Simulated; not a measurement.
# H2, PBE: a self-consistent calculation at fixed positions

Program: an electronic-structure code (development build), plane waves with its own PAW datasets. The cell is strained, with displaced atoms. It was generated, and needn't be a real material.

## Input

Lengths are in Å, energies in eV and positions fractional. Keys for the starting density, mixing and convergence are left out.

```yaml
crystal:
  lattice:
    - [1.034676, 1.782611, -0.026095]
    - [-1.014801, 1.771136, -0.045393]
    - [0.031001, -0.066305, 3.247341]
  atoms:
    - { symbol: H, position: [0.378097, 0.318597, 0.25878] }
    - { symbol: H, position: [0.650723, 0.674824, 0.737563] }
kpoints:
  mp_grid: { grid: [10, 10, 6], shift: [0.5, 0.0, 0.5] }
magnetization:
  spin_polarized: false
scf:
  occupations: { method: fermi_dirac }
  lower_state_search: "off"
hamiltonian:
  pseudopotentials: { kind: paw }
  xc: pbe
basis:
  ecutwfc: 420
```

## Result

- Free energy: -28.5978 eV per cell, -14.2989 eV per atom (its zero depends on the PAW datasets)
- Energy extrapolated to zero smearing: -28.5918 eV per cell
- Valence electrons: 2
- k-points at the start of the run: 300
- Spin: not polarised

Electrons near each atom are the smooth valence density's integral over a sphere (radii in Å: H 0.66). The spheres may overlap, only waves up to 11 Å⁻¹ are summed, and the values aren't ionic charges.

| Atom | Electrons |
|---|---|
| H 1 | 0.42 |
| H 2 | 0.42 |

Long-wave Fourier components of the smooth valence density, as its integral over the cell times exp(-iG·r), in electrons:

| h k l | d, Å | Re | Im |
|---|---|---|---|
| 0 0 1 | 3.245 | -0.09 | 0.00 |
| 1 0 0 | 1.784 | -0.32 | 0.03 |
| 1 1 0 | 1.776 | -0.18 | 0.01 |
| 0 1 0 | 1.766 | -0.20 | 0.00 |
| 0 0 2 | 1.623 | -0.36 | -0.01 |
| 1 1 -1 | 1.585 | -0.31 | 0.03 |
| 0 1 -1 | 1.576 | 0.33 | 0.00 |
| 1 0 -1 | 1.566 | 0.28 | -0.03 |
| 1 0 1 | 1.561 | -0.24 | 0.02 |
| 1 1 1 | 1.532 | 0.31 | -0.02 |
| 0 1 1 | 1.528 | -0.28 | -0.01 |
| 1 1 -2 | 1.223 | 0.10 | -0.01 |
| 0 1 -2 | 1.217 | 0.06 | 0.00 |
| 1 0 -2 | 1.202 | 0.10 | -0.01 |

This state isn't known to be the ground state.
